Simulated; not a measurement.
# H3CrK, a composed functional: a self-consistent calculation at fixed positions

Program: an electronic-structure code (development build), plane waves with its own PAW datasets. The cell is a known structure type with other elements put in, at an estimated volume. It was generated, and needn't be a real material.

## Input

Lengths are in Å, energies in eV and positions fractional. Keys for the starting density, mixing and convergence are left out.

```yaml
crystal:
  lattice:
    - [3.954126, 0.0, 0.0]
    - [0.0, 3.954126, 0.0]
    - [0.0, 0.0, 3.954126]
  atoms:
    - { symbol: H, position: [0.0, 0.5, 0.5] }
    - { symbol: H, position: [0.5, 0.0, 0.5] }
    - { symbol: H, position: [0.5, 0.5, 0.0] }
    - { symbol: Cr, position: [0.5, 0.5, 0.5], spin: 3.0 }
    - { symbol: K, position: [0.0, 0.0, 0.0] }
kpoints:
  mp_grid: { grid: [3, 3, 3], shift: [0, 0, 0] }
magnetization:
  spin_polarized: true
scf:
  occupations: { method: cold, width: 0.0223 }
hamiltonian:
  pseudopotentials: { kind: paw }
  xc:
    exchange: pbe
    correlation: pbe
    exx: { coeff: 0.25, omega: 0.238 }
basis:
  ecutwfc: 420
```

## Result

The hybrid ran on the mesh above. Its free energy and density were then corrected to a 5×5×5 mesh, by adding the change that a PBE run showed between the two meshes.

- Free energy: -4963.8222 eV per cell, -992.7644 eV per atom (its zero depends on the PAW datasets)
- Valence electrons: 26
- Spin: collinear
- Total spin moment of the cell: about 4.0 μB

Electrons near each atom are the smooth valence density's integral over a sphere (radii in Å: H 0.66, Cr 1.40, K 1.40). The spheres may overlap, only waves up to 11 Å⁻¹ are summed, and the values aren't ionic charges. The spin moments are the program's own, from other spheres that don't overlap.

| Atom | Electrons | Spin moment, μB |
|---|---|---|
| H 1 | 0.66 | -0.02 |
| H 2 | 0.66 | -0.02 |
| H 3 | 0.66 | -0.04 |
| Cr 4 | 13.00 | 3.05 |
| K 5 | 7.88 | 0.02 |

Long-wave Fourier components of the smooth valence density, as its integral over the cell times exp(-iG·r), in electrons:

| h k l | d, Å | Re | Im |
|---|---|---|---|
| 0 0 1 | 3.954 | -5.58 | 0.00 |
| 0 1 0 | 3.954 | -5.47 | 0.00 |
| 1 0 0 | 3.954 | -5.47 | 0.00 |
| 0 1 1 | 2.796 | 12.9 | 0.00 |
| 0 1 -1 | 2.796 | 12.9 | 0.00 |
| 1 0 1 | 2.796 | 12.9 | 0.00 |
| 1 0 -1 | 2.796 | 12.9 | 0.00 |
| 1 1 0 | 2.796 | 12.9 | 0.00 |
| 1 -1 0 | 2.796 | 12.9 | 0.00 |
| 1 1 1 | 2.283 | -2.21 | 0.00 |
| 1 1 -1 | 2.283 | -2.21 | 0.00 |
| 1 -1 1 | 2.283 | -2.21 | 0.00 |
| 1 -1 -1 | 2.283 | -2.21 | 0.00 |
| 0 0 2 | 1.977 | 11.0 | 0.00 |

This state isn't known to be the ground state.
